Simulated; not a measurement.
# CH3F, PBE: a self-consistent calculation at fixed positions

Program: an electronic-structure code (development build), plane waves with its own PAW datasets. The system is an isolated atom, molecule or cluster in a periodic box.

## Input

Lengths are in Å, energies in eV and positions fractional. Keys for the starting density, mixing and convergence are left out.

```yaml
crystal:
  lattice:
    - [12.131829, 0.0, 0.0]
    - [0.0, 12.182611, 0.0]
    - [0.0, 0.0, 12.373976]
  atoms:
    - { symbol: C, position: [0.501070907, 0.488973252, 0.512038012] }
    - { symbol: H, position: [0.535121801, 0.562008931, 0.568782511] }
    - { symbol: H, position: [0.560175543, 0.437991069, 0.492535789] }
    - { symbol: H, position: [0.439824457, 0.449766649, 0.560679724] }
    - { symbol: F, position: [0.458811446, 0.536323159, 0.431217489] }
kpoints:
  mp_grid: { grid: [1, 1, 1], shift: [0.0, 0.0, 0.0] }
magnetization:
  spin_polarized: false
scf:
  occupations: { method: fermi_dirac }
  lower_state_search: "off"
hamiltonian:
  pseudopotentials: { kind: paw }
  xc: pbe
basis:
  ecutwfc: 420
```

## Result

- Free energy: -1106.1173 eV per cell, -221.2235 eV per atom (its zero depends on the PAW datasets)
- Energy extrapolated to zero smearing: -1106.1173 eV per cell
- Valence electrons: 14
- k-points at the start of the run: 1
- Spin: not polarised

Electrons near each atom are the smooth valence density's integral over a sphere (radii in Å: C 1.06, H 0.66, F 0.96). The spheres may overlap, only waves up to 11 Å⁻¹ are summed, and the values aren't ionic charges.

| Atom | Electrons |
|---|---|
| C 1 | 5.37 |
| H 2 | 0.77 |
| H 3 | 1.05 |
| H 4 | 0.92 |
| F 5 | 6.97 |

Long-wave Fourier components of the smooth valence density, as its integral over the cell times exp(-iG·r), in electrons:

| h k l | d, Å | Re | Im |
|---|---|---|---|
| 0 0 1 | 12.374 | -12.9 | -1.94 |
| 0 1 0 | 12.183 | -13.3 | 1.05 |
| 1 0 0 | 12.132 | -13.3 | -1.56 |
| 0 1 1 | 8.681 | 12.8 | 1.00 |
| 0 1 -1 | 8.681 | 11.6 | -2.76 |
| 1 0 1 | 8.663 | 11.5 | 3.22 |
| 1 0 -1 | 8.663 | 12.9 | -0.48 |
| 1 1 0 | 8.596 | 12.9 | 0.49 |
| 1 -1 0 | 8.596 | 12.3 | 2.53 |
| 1 1 1 | 7.060 | -11.8 | -2.50 |
| 1 1 -1 | 7.060 | -12.0 | 1.56 |
| 1 -1 1 | 7.060 | -9.99 | -3.73 |
| 1 -1 -1 | 7.060 | -12.5 | -0.62 |
| 0 0 2 | 6.187 | 9.79 | 3.33 |

This state isn't known to be the ground state.
